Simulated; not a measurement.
# O2S2La2Cu2, r2SCAN +U: a self-consistent calculation at fixed positions

Program: an electronic-structure code (development build), plane waves with its own PAW datasets. The cell matches entry 1532334 of the Crystallography Open Database, at 1.014 times its volume per atom.

## Input

Lengths are in Å, energies in eV and positions fractional. Keys for the starting density, mixing and convergence are left out.

```yaml
crystal:
  lattice:
    - [4.0151723, 0.0, 0.0]
    - [0.0, 4.0151723, 0.0]
    - [0.0, 0.0, 8.55776015]
  atoms:
    - { symbol: O, position: [0.25, 0.75, 0.0] }
    - { symbol: O, position: [0.75, 0.25, 0.0] }
    - { symbol: S, position: [0.25, 0.25, 0.661] }
    - { symbol: S, position: [0.75, 0.75, 0.339] }
    - { symbol: La, position: [0.25, 0.25, 0.1478] }
    - { symbol: La, position: [0.75, 0.75, 0.8522] }
    - { symbol: Cu, position: [0.25, 0.75, 0.5] }
    - { symbol: Cu, position: [0.75, 0.25, 0.5] }
kpoints:
  mp_grid: { grid: [5, 5, 2], shift: [0.5, 0.5, 0.5] }
magnetization:
  spin_polarized: false
scf:
  occupations: { method: fermi_dirac }
hamiltonian:
  pseudopotentials: { kind: paw }
  xc: r2scan
  hubbard:
    projectors: all-electron-ortho-atomic
    sites: [{ species: Cu, l: d, u: 7.76, j: 0.69 }]
basis:
  ecutwfc: 500
```

## Result

- Free energy: -28752.6308 eV per cell, -3594.0788 eV per atom (its zero depends on the PAW datasets)
- Energy extrapolated to zero smearing: -28752.6308 eV per cell
- Valence electrons: 84
- k-points at the start of the run: 6
- Spin: not polarised

Electrons near each atom are the smooth valence density's integral over a sphere (radii in Å: O 0.95, S 1.32, La 1.40, Cu 1.40). The spheres may overlap, only waves up to 11 Å⁻¹ are summed, and the values aren't ionic charges.

| Atom | Electrons |
|---|---|
| O 1 | 5.76 |
| O 2 | 5.76 |
| S 3 | 5.45 |
| S 4 | 5.45 |
| La 5 | 8.26 |
| La 6 | 8.26 |
| Cu 7 | 18.53 |
| Cu 8 | 18.53 |

Eigenvalues of the Hubbard occupation matrices (for one spin):

- Cu 7 3d: 0.99 0.99 0.99 0.99 0.99
- Cu 8 3d: 0.99 0.99 0.99 0.99 0.99

Long-wave Fourier components of the smooth valence density, as its integral over the cell times exp(-iG·r), in electrons:

| h k l | d, Å | Re | Im |
|---|---|---|---|
| 0 0 1 | 8.558 | -19.3 | 0.00 |
| 0 0 2 | 4.279 | 36.7 | 0.00 |
| 0 1 1 | 3.635 | -2.52 | 0.00 |
| 0 1 -1 | 3.635 | 2.52 | 0.00 |
| 1 0 1 | 3.635 | -2.52 | 0.00 |
| 1 0 -1 | 3.635 | 2.52 | 0.00 |
| 0 1 2 | 2.928 | -12.0 | 0.00 |
| 0 1 -2 | 2.928 | 12.0 | 0.00 |
| 1 0 2 | 2.928 | -12.0 | 0.00 |
| 1 0 -2 | 2.928 | 12.0 | 0.00 |
| 0 0 3 | 2.853 | -21.9 | 0.00 |
| 1 1 0 | 2.839 | 25.3 | 0.00 |
| 1 -1 0 | 2.839 | -25.3 | 0.00 |
| 1 1 1 | 2.695 | -21.0 | 0.00 |

This state isn't known to be the ground state.
